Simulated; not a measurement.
# Be4Au, PBE: a self-consistent calculation at fixed positions

Program: an electronic-structure code (development build), plane waves with its own PAW datasets. The cell is a crystal's, with a point defect. It was generated, and needn't be a real material.

## Input

Lengths are in Å, energies in eV and positions fractional. Keys for the starting density, mixing and convergence are left out.

```yaml
crystal:
  lattice:
    - [-0.002452, 3.065687, 3.065745]
    - [3.061737, -0.001044, 3.064336]
    - [3.061715, 3.064257, -0.001022]
  atoms:
    - { symbol: Be, position: [0.542801, 0.651946, 0.669903] }
    - { symbol: Be, position: [0.645729, 0.676873, 0.143184] }
    - { symbol: Be, position: [0.644882, 0.120918, 0.629367] }
    - { symbol: Au, position: [0.008674, 0.046788, 0.942233] }
    - { symbol: Be, position: [0.247592, 0.221044, 0.21725] }
kpoints:
  mp_grid: { grid: [5, 5, 5], shift: [0.5, 0.0, 0.0] }
magnetization:
  spin_polarized: false
scf:
  occupations: { method: fermi_dirac }
  lower_state_search: "off"
hamiltonian:
  pseudopotentials: { kind: paw }
  xc: pbe
basis:
  ecutwfc: 420
```

## Result

- Free energy: -13519.3966 eV per cell, -2703.8793 eV per atom (its zero depends on the PAW datasets)
- Energy extrapolated to zero smearing: -13519.3708 eV per cell
- Valence electrons: 27
- k-points at the start of the run: 63
- Spin: not polarised

Electrons near each atom are the smooth valence density's integral over a sphere (radii in Å: Be 1.31, Au 1.40). The spheres may overlap, only waves up to 11 Å⁻¹ are summed, and the values aren't ionic charges.

| Atom | Electrons |
|---|---|
| Be 1 | 2.24 |
| Be 2 | 2.17 |
| Be 3 | 2.17 |
| Au 4 | 18.07 |
| Be 5 | 1.86 |

Long-wave Fourier components of the smooth valence density, as its integral over the cell times exp(-iG·r), in electrons:

| h k l | d, Å | Re | Im |
|---|---|---|---|
| 1 0 0 | 3.541 | 11.4 | 0.03 |
| 0 1 0 | 3.539 | 12.6 | -3.69 |
| 0 0 1 | 3.539 | 12.0 | 4.67 |
| 1 1 1 | 3.537 | 11.9 | 0.88 |
| 1 1 0 | 3.066 | 10.6 | -4.72 |
| 1 0 1 | 3.066 | 11.0 | 2.89 |
| 0 1 1 | 3.063 | 11.4 | 1.18 |
| 2 1 1 | 2.168 | 8.08 | -0.55 |
| 1 0 -1 | 2.168 | 7.40 | -3.15 |
| 1 -1 0 | 2.168 | 7.82 | 1.98 |
| 0 1 -1 | 2.167 | 6.35 | -4.83 |
| 1 2 1 | 2.166 | 7.56 | -2.14 |
| 1 1 2 | 2.166 | 7.41 | 3.08 |
| 2 1 0 | 1.849 | 5.61 | -2.32 |

This state isn't known to be the ground state.
